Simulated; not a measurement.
# Sr2Cu3SSeO2, r2SCAN: a self-consistent calculation at fixed positions

Program: an electronic-structure code (development build), plane waves with its own PAW datasets. The cell is a crystal's, with a point defect. It was generated, and needn't be a real material.

## Input

Lengths are in Å, energies in eV and positions fractional. Keys for the starting density, mixing and convergence are left out.

```yaml
crystal:
  lattice:
    - [0.004903, 3.971167, 0.00186]
    - [3.970706, 0.004903, -0.000516]
    - [1.989004, 1.983713, -9.277529]
  atoms:
    - { symbol: Sr, position: [0.548512, 0.569523, 0.827114] }
    - { symbol: Sr, position: [0.441383, 0.455933, 0.168321] }
    - { symbol: Cu, position: [0.007373, 0.984546, 0.004776] }
    - { symbol: S, position: [0.164131, 0.18347, 0.668658] }
    - { symbol: Se, position: [0.880198, 0.831457, 0.332274] }
    - { symbol: Cu, position: [0.257194, 0.798614, 0.48012] }
    - { symbol: Cu, position: [0.730592, 0.2182, 0.501031] }
    - { symbol: O, position: [0.010496, 0.481712, 0.000477] }
    - { symbol: O, position: [0.497455, 0.980691, 0.991017] }
kpoints:
  mp_grid: { grid: [5, 5, 2], shift: [0.0, 0.0, 0.0] }
magnetization:
  spin_polarized: false
scf:
  occupations: { method: fermi_dirac, width: 0.0155 }
  lower_state_search: "off"
hamiltonian:
  pseudopotentials: { kind: paw }
  xc: r2scan
basis:
  ecutwfc: 500
```

## Result

- Free energy: -34532.6556 eV per cell, -3836.9617 eV per atom (its zero depends on the PAW datasets)
- Energy extrapolated to zero smearing: -34532.6545 eV per cell
- Valence electrons: 111
- k-points at the start of the run: 26
- Spin: not polarised

Electrons near each atom are the smooth valence density's integral over a sphere (radii in Å: Sr 1.40, Cu 1.40, S 1.32, Se 1.40, O 0.95). The spheres may overlap, only waves up to 11 Å⁻¹ are summed, and the values aren't ionic charges.

| Atom | Electrons |
|---|---|
| Sr 1 | 8.15 |
| Sr 2 | 8.16 |
| Cu 3 | 18.94 |
| S 4 | 5.36 |
| Se 5 | 15.29 |
| Cu 6 | 18.57 |
| Cu 7 | 18.47 |
| O 8 | 5.73 |
| O 9 | 5.73 |

Long-wave Fourier components of the smooth valence density, as its integral over the cell times exp(-iG·r), in electrons:

| h k l | d, Å | Re | Im |
|---|---|---|---|
| 0 0 1 | 9.278 | -8.21 | -10.7 |
| 0 0 2 | 4.639 | 44.0 | 11.2 |
| 1 0 0 | 3.884 | 13.0 | 3.73 |
| 0 1 1 | 3.883 | 9.52 | -5.79 |
| 0 1 0 | 3.883 | 20.3 | 9.57 |
| 1 0 1 | 3.882 | 12.3 | -11.3 |
| 1 0 -1 | 3.343 | 3.65 | 2.92 |
| 0 1 2 | 3.342 | 6.15 | 1.41 |
| 0 1 -1 | 3.341 | -10.8 | 3.13 |
| 1 0 2 | 3.340 | 4.58 | 1.05 |
| 0 0 3 | 3.093 | -0.40 | -6.07 |
| 1 1 1 | 2.811 | -1.48 | -5.37 |
| 1 -1 0 | 2.804 | -1.73 | -5.25 |
| 1 0 -2 | 2.713 | 17.5 | -7.11 |

This state isn't known to be the ground state.
